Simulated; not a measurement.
# O6Sr2SeZn, a composed functional: a self-consistent calculation at fixed positions

Program: an electronic-structure code (development build), plane waves with its own PAW datasets. The cell is a known structure type with other elements put in, at an estimated volume. It was generated, and needn't be a real material.

## Input

Lengths are in Å, energies in eV and positions fractional. Keys for the starting density, mixing and convergence are left out.

```yaml
crystal:
  lattice:
    - [0.0, 5.343477, 0.0]
    - [5.343477, 0.0, 0.0]
    - [2.671739, 2.671739, -4.165134]
  atoms:
    - { symbol: O, position: [0.206, 0.297, 0.0] }
    - { symbol: O, position: [0.297, 0.794, 0.0] }
    - { symbol: O, position: [0.794, 0.703, 0.0] }
    - { symbol: O, position: [0.703, 0.206, 0.0] }
    - { symbol: O, position: [0.28, 0.28, 0.44] }
    - { symbol: O, position: [0.72, 0.72, 0.56] }
    - { symbol: Sr, position: [0.75, 0.25, 0.5] }
    - { symbol: Sr, position: [0.25, 0.75, 0.5] }
    - { symbol: Se, position: [0.0, 0.0, 0.0] }
    - { symbol: Zn, position: [0.5, 0.5, 0.0] }
kpoints:
  mp_grid: { grid: [2, 2, 3], shift: [0, 0, 0] }
magnetization:
  spin_polarized: false
scf:
  occupations: { method: fermi_dirac }
hamiltonian:
  pseudopotentials: { kind: paw }
  xc:
    exchange: pbe
    correlation: pbe
    exx: { coeff: 0.297, omega: 0.209 }
basis:
  ecutwfc: 420
```

## Result

The hybrid ran on the mesh above. Its free energy and density were then corrected to a 4×4×4 mesh, by adding the change that a PBE run showed between the two meshes.

- Free energy: -19285.8204 eV per cell, -1928.5820 eV per atom (its zero depends on the PAW datasets)
- Valence electrons: 84
- k-points at the start of the run: 8
- Spin: not polarised

Electrons near each atom are the smooth valence density's integral over a sphere (radii in Å: O 0.95, Sr 1.40, Se 1.40, Zn 1.40). The spheres may overlap, only waves up to 11 Å⁻¹ are summed, and the values aren't ionic charges.

| Atom | Electrons |
|---|---|
| O 1 | 5.70 |
| O 2 | 5.70 |
| O 3 | 5.70 |
| O 4 | 5.70 |
| O 5 | 5.67 |
| O 6 | 5.67 |
| Sr 7 | 8.02 |
| Sr 8 | 8.02 |
| Se 9 | 15.47 |
| Zn 10 | 13.04 |

Long-wave Fourier components of the smooth valence density, as its integral over the cell times exp(-iG·r), in electrons:

| h k l | d, Å | Re | Im |
|---|---|---|---|
| 0 1 0 | 4.498 | 0.71 | 0.00 |
| 0 1 1 | 4.498 | 0.71 | 0.00 |
| 1 0 0 | 4.498 | 0.71 | 0.00 |
| 1 0 1 | 4.498 | 0.71 | 0.00 |
| 0 0 1 | 4.165 | 20.4 | 0.00 |
| 1 1 1 | 3.778 | 17.9 | 0.00 |
| 1 -1 0 | 3.778 | 17.9 | 0.00 |
| 1 1 2 | 2.799 | 17.1 | 0.00 |
| 1 1 0 | 2.799 | 17.1 | 0.00 |
| 1 -1 1 | 2.799 | 17.1 | 0.00 |
| 1 -1 -1 | 2.799 | 17.1 | 0.00 |
| 0 2 1 | 2.672 | 20.0 | 0.00 |
| 2 0 1 | 2.672 | 20.0 | 0.00 |
| 0 1 2 | 2.464 | 5.82 | 0.00 |

This state isn't known to be the ground state.
